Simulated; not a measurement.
# Ni8Pr4, PBE: a self-consistent calculation at fixed positions

Program: an electronic-structure code (development build), plane waves with its own PAW datasets. The cell matches entry 1521762 of the Crystallography Open Database, at 1.003 times its volume per atom.

## Input

Lengths are in Å, energies in eV and positions fractional. Keys for the starting density, mixing and convergence are left out.

```yaml
crystal:
  lattice:
    - [3.6386428, 7.27728561, 3.6386428]
    - [3.6386428, 0.0, 3.6386428]
    - [-3.6386428, 0.0, 3.6386428]
  atoms:
    - { symbol: Ni, position: [0.125, 0.625, 0.5] }
    - { symbol: Ni, position: [0.625, 0.625, 0.0] }
    - { symbol: Ni, position: [0.375, 0.625, 0.75] }
    - { symbol: Ni, position: [0.875, 0.625, 0.25] }
    - { symbol: Ni, position: [0.375, 0.625, 0.25] }
    - { symbol: Ni, position: [0.875, 0.625, 0.75] }
    - { symbol: Ni, position: [0.125, 0.125, 0.5] }
    - { symbol: Ni, position: [0.625, 0.125, 0.0] }
    - { symbol: Pr, position: [0.0, 0.0, 0.0] }
    - { symbol: Pr, position: [0.5, 0.0, 0.5] }
    - { symbol: Pr, position: [0.25, 0.25, 0.0] }
    - { symbol: Pr, position: [0.75, 0.25, 0.5] }
kpoints:
  mp_grid: { grid: [3, 4, 4], shift: [0.5, 0.0, 0.5] }
magnetization:
  spin_polarized: true
scf:
  occupations: { method: fermi_dirac }
hamiltonian:
  pseudopotentials: { kind: paw }
  xc: pbe
basis:
  ecutwfc: 420
```

## Result

- Free energy: -74460.6931 eV per cell, -6205.0578 eV per atom (its zero depends on the PAW datasets)
- Energy extrapolated to zero smearing: -74460.2237 eV per cell
- Valence electrons: 196
- k-points at the start of the run: 14
- Spin: collinear
- Total spin moment of the cell: about 8.2 μB

Electrons near each atom are the smooth valence density's integral over a sphere (radii in Å: Ni 1.38, Pr 1.40). The spheres may overlap, only waves up to 11 Å⁻¹ are summed, and the values aren't ionic charges. The spin moments are the program's own, from other spheres that don't overlap.

| Atom | Electrons | Spin moment, μB |
|---|---|---|
| Ni 1 | 17.72 | -0.11 |
| Ni 2 | 17.72 | -0.11 |
| Ni 3 | 17.72 | -0.11 |
| Ni 4 | 17.72 | -0.11 |
| Ni 5 | 17.72 | -0.11 |
| Ni 6 | 17.72 | -0.11 |
| Ni 7 | 17.72 | -0.11 |
| Ni 8 | 17.72 | -0.11 |
| Pr 9 | 10.69 | 2.04 |
| Pr 10 | 10.69 | 2.04 |
| Pr 11 | 10.69 | 2.04 |
| Pr 12 | 10.69 | 2.04 |

Long-wave Fourier components of the smooth valence density, as its integral over the cell times exp(-iG·r), in electrons:

| h k l | d, Å | Re | Im |
|---|---|---|---|
| 1 0 -1 | 4.202 | -27.4 | 27.4 |
| 2 1 0 | 4.202 | -27.4 | -27.4 |
| 0 1 0 | 4.202 | -27.4 | 27.4 |
| 1 0 1 | 4.202 | -27.4 | 27.4 |
| 3 1 1 | 2.573 | 17.4 | 0.00 |
| 3 1 -1 | 2.573 | 17.4 | 0.00 |
| 1 -1 -1 | 2.573 | 17.4 | 0.00 |
| 1 -1 1 | 2.573 | 17.4 | 0.00 |
| 0 0 2 | 2.573 | 17.4 | 0.00 |
| 2 2 0 | 2.573 | 17.4 | 0.00 |
| 3 0 -1 | 2.194 | 38.0 | 38.0 |
| 4 1 0 | 2.194 | 38.0 | -38.0 |
| 2 -1 0 | 2.194 | 38.0 | -38.0 |
| 3 0 1 | 2.194 | 38.0 | 38.0 |

This state isn't known to be the ground state. An open f shell has many self-consistent states, and a run often ends in a higher one.
